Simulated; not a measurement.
# ReN2F6, PBE: a self-consistent calculation at fixed positions

Program: an electronic-structure code (development build), plane waves with its own PAW datasets. The cell is strained, with displaced atoms. It was generated, and needn't be a real material.

## Input

Lengths are in Å, energies in eV and positions fractional. Keys for the starting density, mixing and convergence are left out.

```yaml
crystal:
  lattice:
    - [3.093375, 5.315298, 0.007703]
    - [-3.139073, 5.341682, -0.002163]
    - [0.007677, 0.002489, 4.802004]
  atoms:
    - { symbol: Re, position: [0.970029, 0.014671, 0.003733] }
    - { symbol: "N", position: [0.671017, 0.669247, 0.703076] }
    - { symbol: "N", position: [0.322904, 0.336799, 0.288339] }
    - { symbol: F, position: [0.317624, 0.804737, 0.226056] }
    - { symbol: F, position: [0.847373, 0.330984, 0.22053] }
    - { symbol: F, position: [0.846868, 0.853349, 0.257032] }
    - { symbol: F, position: [0.14831, 0.152987, 0.764092] }
    - { symbol: F, position: [0.138704, 0.704872, 0.750499] }
    - { symbol: F, position: [0.665284, 0.182387, 0.756442] }
kpoints:
  mp_grid: { grid: [4, 4, 4], shift: [0.0, 0.5, 0.0] }
magnetization:
  spin_polarized: false
scf:
  occupations: { method: fermi_dirac }
  lower_state_search: "off"
hamiltonian:
  pseudopotentials: { kind: paw }
  xc: pbe
basis:
  ecutwfc: 420
```

## Result

- Free energy: -16466.6106 eV per cell, -1829.6234 eV per atom (its zero depends on the PAW datasets)
- Energy extrapolated to zero smearing: -16466.1816 eV per cell
- Valence electrons: 67
- k-points at the start of the run: 32
- Spin: not polarised

Electrons near each atom are the smooth valence density's integral over a sphere (radii in Å: Re 1.40, N 1.02, F 0.96). The spheres may overlap, only waves up to 11 Å⁻¹ are summed, and the values aren't ionic charges.

| Atom | Electrons |
|---|---|
| Re 1 | 13.34 |
| N 2 | 3.94 |
| N 3 | 3.94 |
| F 4 | 6.53 |
| F 5 | 6.58 |
| F 6 | 6.60 |
| F 7 | 6.57 |
| F 8 | 6.56 |
| F 9 | 6.57 |

Long-wave Fourier components of the smooth valence density, as its integral over the cell times exp(-iG·r), in electrons:

| h k l | d, Å | Re | Im |
|---|---|---|---|
| 0 1 0 | 5.400 | 14.8 | -0.34 |
| 1 0 0 | 5.360 | 17.0 | 2.14 |
| 1 1 0 | 5.328 | 17.8 | 1.43 |
| 0 0 1 | 4.802 | 11.6 | -0.13 |
| 0 1 -1 | 3.592 | 6.39 | -3.32 |
| 0 1 1 | 3.584 | 13.8 | -0.61 |
| 1 0 1 | 3.582 | 12.5 | 0.96 |
| 1 0 -1 | 3.571 | 7.81 | 1.45 |
| 1 1 1 | 3.569 | 9.22 | -1.36 |
| 1 1 -1 | 3.565 | 13.3 | -0.78 |
| 1 -1 0 | 3.116 | 3.64 | 1.09 |
| 1 2 0 | 3.098 | 3.59 | 3.54 |
| 2 1 0 | 3.075 | 3.85 | 0.44 |
| 0 2 0 | 2.700 | -13.1 | -0.03 |

This state isn't known to be the ground state.
